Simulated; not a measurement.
# Co2Fe2Dy, a composed functional: a self-consistent calculation at fixed positions

Program: an electronic-structure code (development build), plane waves with its own PAW datasets. The cell is a known structure type with other elements put in, then strained and with its atoms displaced. It was generated, and needn't be a real material.

## Input

Lengths are in Å, energies in eV and positions fractional. Keys for the starting density, mixing and convergence are left out.

```yaml
crystal:
  lattice:
    - [-0.012339, 3.740193, 0.023665]
    - [3.657258, -0.012339, 0.057973]
    - [1.745917, 1.832681, -4.944556]
  atoms:
    - { symbol: Co, position: [0.376301, 0.379033, 0.246046] }
    - { symbol: Co, position: [0.626197, 0.62438, 0.757657] }
    - { symbol: Fe, position: [0.755322, 0.243751, 0.502892] }
    - { symbol: Fe, position: [0.252964, 0.753658, 0.50778] }
    - { symbol: Dy, position: [0.006487, 0.990613, 0.005696] }
kpoints:
  mp_grid: { grid: [5, 5, 4], shift: [0.5, 0.5, 0.5] }
magnetization:
  spin_polarized: false
scf:
  occupations: { method: methfessel_paxton, width: 0.0417 }
  lower_state_search: "off"
hamiltonian:
  pseudopotentials: { kind: paw }
  xc: { exchange: { slater: 0.77, pbe: 0.23 }, correlation: lyp }
basis:
  ecutwfc: 420
```

## Result

- Free energy: -29304.7635 eV per cell, -5860.9527 eV per atom (its zero depends on the PAW datasets)
- Energy extrapolated to zero smearing: -29304.7626 eV per cell
- Valence electrons: 86
- k-points at the start of the run: 50
- Spin: not polarised

Electrons near each atom are the smooth valence density's integral over a sphere (radii in Å: Co 1.39, Fe 1.40, Dy 1.40). The spheres may overlap, only waves up to 11 Å⁻¹ are summed, and the values aren't ionic charges.

| Atom | Electrons |
|---|---|
| Co 1 | 17.21 |
| Co 2 | 17.26 |
| Fe 3 | 16.24 |
| Fe 4 | 16.24 |
| Dy 5 | 18.03 |

Long-wave Fourier components of the smooth valence density, as its integral over the cell times exp(-iG·r), in electrons:

| h k l | d, Å | Re | Im |
|---|---|---|---|
| 0 0 1 | 4.983 | -10.4 | 0.34 |
| 1 0 0 | 3.516 | -4.96 | -0.43 |
| 1 0 1 | 3.487 | -5.65 | -0.70 |
| 0 1 0 | 3.467 | -4.66 | 1.04 |
| 0 1 1 | 3.398 | -6.69 | 0.78 |
| 1 -1 0 | 2.623 | 13.7 | -0.34 |
| 1 1 1 | 2.605 | 13.6 | 0.18 |
| 1 0 -1 | 2.500 | 25.8 | 0.00 |
| 0 1 -1 | 2.498 | 25.7 | 1.03 |
| 0 0 2 | 2.492 | 8.47 | -1.61 |
| 1 0 2 | 2.468 | 24.9 | -1.62 |
| 0 1 2 | 2.421 | 26.5 | -0.70 |
| 1 1 0 | 2.339 | 29.7 | -0.16 |
| 1 -1 1 | 2.334 | 30.3 | -2.69 |

This state isn't known to be the ground state.
